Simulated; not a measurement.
# Cs2Br6Re, a composed functional: a self-consistent calculation at fixed positions

Program: an electronic-structure code (development build), plane waves with its own PAW datasets. The cell is a known structure type with other elements put in, at an estimated volume. It was generated, and needn't be a real material.

## Input

Lengths are in Å, energies in eV and positions fractional. Keys for the starting density, mixing and convergence are left out.

```yaml
crystal:
  lattice:
    - [0.0, 5.323376, 5.323376]
    - [5.323376, 0.0, 5.323376]
    - [5.323376, 5.323376, 0.0]
  atoms:
    - { symbol: Cs, position: [0.25, 0.25, 0.25] }
    - { symbol: Cs, position: [0.75, 0.75, 0.75] }
    - { symbol: Br, position: [0.7698, 0.2302, 0.2302] }
    - { symbol: Br, position: [0.2302, 0.7698, 0.2302] }
    - { symbol: Br, position: [0.2302, 0.7698, 0.7698] }
    - { symbol: Br, position: [0.7698, 0.2302, 0.7698] }
    - { symbol: Br, position: [0.2302, 0.2302, 0.7698] }
    - { symbol: Br, position: [0.7698, 0.7698, 0.2302] }
    - { symbol: Re, position: [0.0, 0.0, 0.0] }
kpoints:
  mp_grid: { grid: [3, 3, 3], shift: [0.0, 0.0, 0.0] }
magnetization:
  spin_polarized: false
scf:
  occupations: { method: methfessel_paxton, width: 0.0482 }
  lower_state_search: "off"
hamiltonian:
  pseudopotentials: { kind: paw }
  xc:
    exchange: { pbe: { weight: 1.0, kappa: 0.998, mu: 0.2561 } }
    correlation: lyp
basis:
  ecutwfc: 420
```

## Result

- Free energy: -39166.9766 eV per cell, -4351.8863 eV per atom (its zero depends on the PAW datasets)
- Energy extrapolated to zero smearing: -39166.9758 eV per cell
- Valence electrons: 75
- k-points at the start of the run: 4
- Spin: not polarised

Electrons near each atom are the smooth valence density's integral over a sphere (radii in Å: Cs 1.40, Br 1.40, Re 1.40). The spheres may overlap, only waves up to 11 Å⁻¹ are summed, and the values aren't ionic charges.

| Atom | Electrons |
|---|---|
| Cs 1 | 6.68 |
| Cs 2 | 6.68 |
| Br 3 | 6.18 |
| Br 4 | 6.18 |
| Br 5 | 6.18 |
| Br 6 | 6.18 |
| Br 7 | 6.18 |
| Br 8 | 6.18 |
| Re 9 | 13.71 |

Long-wave Fourier components of the smooth valence density, as its integral over the cell times exp(-iG·r), in electrons:

| h k l | d, Å | Re | Im |
|---|---|---|---|
| 0 0 1 | 6.147 | 16.9 | 0.00 |
| 0 1 0 | 6.147 | 16.9 | 0.00 |
| 1 0 0 | 6.147 | 16.9 | 0.00 |
| 1 1 1 | 6.147 | 16.9 | 0.00 |
| 0 1 1 | 5.323 | 10.8 | 0.00 |
| 1 0 1 | 5.323 | 10.8 | 0.00 |
| 1 1 0 | 5.323 | 10.8 | 0.00 |
| 0 1 -1 | 3.764 | 11.0 | 0.00 |
| 1 0 -1 | 3.764 | 11.0 | 0.00 |
| 1 1 2 | 3.764 | 11.0 | 0.00 |
| 1 2 1 | 3.764 | 11.0 | 0.00 |
| 1 -1 0 | 3.764 | 11.0 | 0.00 |
| 2 1 1 | 3.764 | 11.0 | 0.00 |
| 0 1 2 | 3.210 | 7.97 | 0.00 |

This state isn't known to be the ground state.
